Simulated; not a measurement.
# Fe2O4, LDA +U: a self-consistent calculation at fixed positions

Program: an electronic-structure code (development build), plane waves with its own PAW datasets. The cell is a known structure type with other elements put in, at an estimated volume. It was generated, and needn't be a real material.

## Input

Lengths are in Å, energies in eV and positions fractional. Keys for the starting density, mixing and convergence are left out.

```yaml
crystal:
  lattice:
    - [4.55385704, 0.0, 0.0]
    - [0.0, 4.55385704, 0.0]
    - [0.0, 0.0, 2.99348556]
  atoms:
    - { symbol: Fe, position: [0.0, 0.0, 0.0], spin: 4.0 }
    - { symbol: Fe, position: [0.5, 0.5, 0.5], spin: -4.0 }
    - { symbol: O, position: [0.304, 0.304, 0.0] }
    - { symbol: O, position: [0.696, 0.696, 0.0] }
    - { symbol: O, position: [0.804, 0.196, 0.5] }
    - { symbol: O, position: [0.196, 0.804, 0.5] }
kpoints:
  mp_grid: { grid: [4, 4, 6], shift: [0.5, 0.5, 0.0] }
magnetization:
  spin_polarized: true
scf:
  occupations: { method: gaussian, width: 0.0325 }
hamiltonian:
  pseudopotentials: { kind: paw }
  xc: lda
  hubbard:
    projectors: all-electron-ortho-atomic
    sites: [{ species: Fe, l: d, u_eff: 1.73 }]
basis:
  ecutwfc: 420
```

## Result

- Free energy: -11054.5165 eV per cell, -1842.4194 eV per atom (its zero depends on the PAW datasets)
- Energy extrapolated to zero smearing: -11054.5158 eV per cell
- Valence electrons: 56
- k-points at the start of the run: 24
- Spin: collinear
- Total spin moment of the cell: about 0.0 μB

Electrons near each atom are the smooth valence density's integral over a sphere (radii in Å: Fe 1.40, O 0.95). The spheres may overlap, only waves up to 11 Å⁻¹ are summed, and the values aren't ionic charges. The spin moments are the program's own, from other spheres that don't overlap.

| Atom | Electrons | Spin moment, μB |
|---|---|---|
| Fe 1 | 16.28 | 2.90 |
| Fe 2 | 16.28 | -2.90 |
| O 3 | 5.57 | -0.05 |
| O 4 | 5.57 | -0.05 |
| O 5 | 5.57 | 0.05 |
| O 6 | 5.57 | 0.05 |

Long-wave Fourier components of the smooth valence density, as its integral over the cell times exp(-iG·r), in electrons:

| h k l | d, Å | Re | Im |
|---|---|---|---|
| 1 1 0 | 3.220 | 25.1 | 0.00 |
| 1 -1 0 | 3.220 | 25.1 | 0.00 |
| 0 1 1 | 2.501 | 14.8 | 0.00 |
| 0 1 -1 | 2.501 | 14.8 | 0.00 |
| 1 0 1 | 2.501 | 14.8 | 0.00 |
| 1 0 -1 | 2.501 | 14.8 | 0.00 |
| 0 2 0 | 2.277 | 7.92 | 0.00 |
| 2 0 0 | 2.277 | 7.92 | 0.00 |
| 1 1 1 | 2.192 | -11.9 | 0.00 |
| 1 1 -1 | 2.192 | -11.9 | 0.00 |
| 1 -1 1 | 2.192 | 11.9 | 0.00 |
| 1 -1 -1 | 2.192 | 11.9 | 0.00 |
| 1 2 0 | 2.037 | 7.18 | 0.00 |
| 1 -2 0 | 2.037 | -7.18 | 0.00 |

This state isn't known to be the ground state.
